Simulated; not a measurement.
# SmO6P3H3, r2SCAN: a self-consistent calculation at fixed positions

Program: an electronic-structure code (development build), plane waves with its own PAW datasets. The cell is a known structure type with other elements put in, then strained and with its atoms displaced. It was generated, and needn't be a real material.

## Input

Lengths are in Å, energies in eV and positions fractional. Keys for the starting density, mixing and convergence are left out.

```yaml
crystal:
  lattice:
    - [5.888644, 3.422453, 1.377379]
    - [-5.796245, 3.229435, 1.452255]
    - [-0.120958, -6.666649, 1.448308]
  atoms:
    - { symbol: Sm, position: [0.862487, 0.853292, 0.861258] }
    - { symbol: O, position: [0.968302, 0.578998, 0.973163] }
    - { symbol: O, position: [0.953459, 0.961836, 0.554812] }
    - { symbol: O, position: [0.554708, 0.956439, 0.953041] }
    - { symbol: O, position: [0.245578, 0.509813, 0.256296] }
    - { symbol: O, position: [0.260601, 0.267921, 0.523761] }
    - { symbol: O, position: [0.517238, 0.261657, 0.258015] }
    - { symbol: P, position: [0.240334, 0.705545, 0.240329] }
    - { symbol: P, position: [0.208623, 0.21439, 0.679515] }
    - { symbol: P, position: [0.685729, 0.222269, 0.226979] }
    - { symbol: H, position: [0.460218, 0.977298, 0.46386] }
    - { symbol: H, position: [0.481669, 0.47867, 0.000475] }
    - { symbol: H, position: [0.964317, 0.455439, 0.461634] }
kpoints:
  mp_grid: { grid: [5, 5, 5], shift: [0.0, 0.5, 0.0] }
magnetization:
  spin_polarized: false
scf:
  occupations: { method: fermi_dirac }
  lower_state_search: standard
hamiltonian:
  pseudopotentials: { kind: paw }
  xc: r2scan
basis:
  ecutwfc: 500
```

## Result

- Free energy: -13981.7437 eV per cell, -1075.5187 eV per atom (its zero depends on the PAW datasets)
- Energy extrapolated to zero smearing: -13981.6275 eV per cell
- Valence electrons: 70
- k-points at the start of the run: 63
- Spin: not polarised

Electrons near each atom are the smooth valence density's integral over a sphere (radii in Å: Sm 1.40, O 0.95, P 1.39, H 0.66). The spheres may overlap, only waves up to 11 Å⁻¹ are summed, and the values aren't ionic charges.

| Atom | Electrons |
|---|---|
| Sm 1 | 13.57 |
| O 2 | 6.12 |
| O 3 | 6.24 |
| O 4 | 6.07 |
| O 5 | 6.04 |
| O 6 | 6.04 |
| O 7 | 6.04 |
| P 8 | 9.54 |
| P 9 | 9.95 |
| P 10 | 9.37 |
| H 11 | 1.07 |
| H 12 | 0.86 |
| H 13 | 1.05 |

Long-wave Fourier components of the smooth valence density, as its integral over the cell times exp(-iG·r), in electrons:

| h k l | d, Å | Re | Im |
|---|---|---|---|
| 1 0 -1 | 5.869 | 10.1 | 0.06 |
| 1 -1 0 | 5.840 | 10.2 | -0.46 |
| 0 1 -1 | 5.704 | 10.4 | 0.93 |
| 0 0 1 | 3.941 | 5.09 | -0.35 |
| 0 1 0 | 3.940 | 5.33 | 0.95 |
| 1 0 0 | 3.926 | 5.69 | -0.04 |
| 2 -1 -1 | 3.410 | -5.21 | -0.18 |
| 1 1 -2 | 3.329 | -4.11 | -0.84 |
| 1 -2 1 | 3.313 | -5.06 | -2.52 |
| 1 -1 -1 | 3.305 | -9.22 | -15.6 |
| 1 1 -1 | 3.238 | -9.74 | 14.0 |
| 1 -1 1 | 3.230 | -9.21 | 12.8 |
| 2 0 -2 | 2.934 | 17.7 | 0.97 |
| 2 -2 0 | 2.920 | 17.2 | -0.30 |

This state isn't known to be the ground state.
